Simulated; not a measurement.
# Dy2Br2, PBE: a self-consistent calculation at fixed positions

Program: an electronic-structure code (development build), plane waves with its own PAW datasets. The cell is a known structure type with other elements put in, at an estimated volume. It was generated, and needn't be a real material.

## Input

Lengths are in Å, energies in eV and positions fractional. Keys for the starting density, mixing and convergence are left out.

```yaml
crystal:
  lattice:
    - [3.91268038, 0.0, 0.0]
    - [0.0, 7.82536077, 0.0]
    - [0.0, 0.0, 3.91268038]
  atoms:
    - { symbol: Dy, position: [0.0, 0.0, 0.0], spin: 5.0 }
    - { symbol: Dy, position: [0.0, 0.5, 0.0], spin: 5.0 }
    - { symbol: Br, position: [0.5, 0.25, 0.5], spin: 0.0 }
    - { symbol: Br, position: [0.5, 0.75, 0.5], spin: 0.0 }
kpoints:
  mp_grid: { grid: [5, 3, 5], shift: [0.0, 0.0, 0.0] }
magnetization:
  spin_polarized: true
scf:
  occupations: { method: cold, width: 0.1731 }
hamiltonian:
  pseudopotentials: { kind: paw }
  xc: pbe
basis:
  ecutwfc: 420
```

## Result

- Free energy: -26780.5256 eV per cell, -6695.1314 eV per atom (its zero depends on the PAW datasets)
- Energy extrapolated to zero smearing: -26780.5358 eV per cell
- Valence electrons: 54
- k-points at the start of the run: 38 (the crystal's symmetry wasn't imposed)
- Spin: collinear
- Total spin moment of the cell: about 9.6 μB

Electrons near each atom are the smooth valence density's integral over a sphere (radii in Å: Dy 1.40, Br 1.40). The spheres may overlap, only waves up to 11 Å⁻¹ are summed, and the values aren't ionic charges. The spin moments are the program's own, from other spheres that don't overlap.

| Atom | Electrons | Spin moment, μB |
|---|---|---|
| Dy 1 | 17.81 | 4.54 |
| Dy 2 | 17.81 | 4.54 |
| Br 3 | 6.05 | 0.01 |
| Br 4 | 6.05 | 0.01 |

Long-wave Fourier components of the smooth valence density, as its integral over the cell times exp(-iG·r), in electrons:

| h k l | d, Å | Re | Im |
|---|---|---|---|
| 0 2 0 | 3.913 | 21.3 | 0.00 |
| 0 0 1 | 3.913 | 21.3 | 0.00 |
| 1 0 0 | 3.913 | 21.3 | 0.00 |
| 0 2 1 | 2.767 | 28.7 | 0.00 |
| 0 2 -1 | 2.767 | 28.7 | 0.00 |
| 1 2 0 | 2.767 | 28.7 | 0.00 |
| 1 -2 0 | 2.767 | 28.7 | 0.00 |
| 1 0 1 | 2.767 | 28.7 | 0.00 |
| 1 0 -1 | 2.767 | 28.7 | 0.00 |
| 1 2 1 | 2.259 | 17.4 | 0.00 |
| 1 2 -1 | 2.259 | 17.4 | 0.00 |
| 1 -2 1 | 2.259 | 17.4 | 0.00 |
| 1 -2 -1 | 2.259 | 17.4 | 0.00 |
| 0 4 0 | 1.956 | 18.5 | 0.00 |

This state isn't known to be the ground state. An open f shell has many self-consistent states, and a run often ends in a higher one.
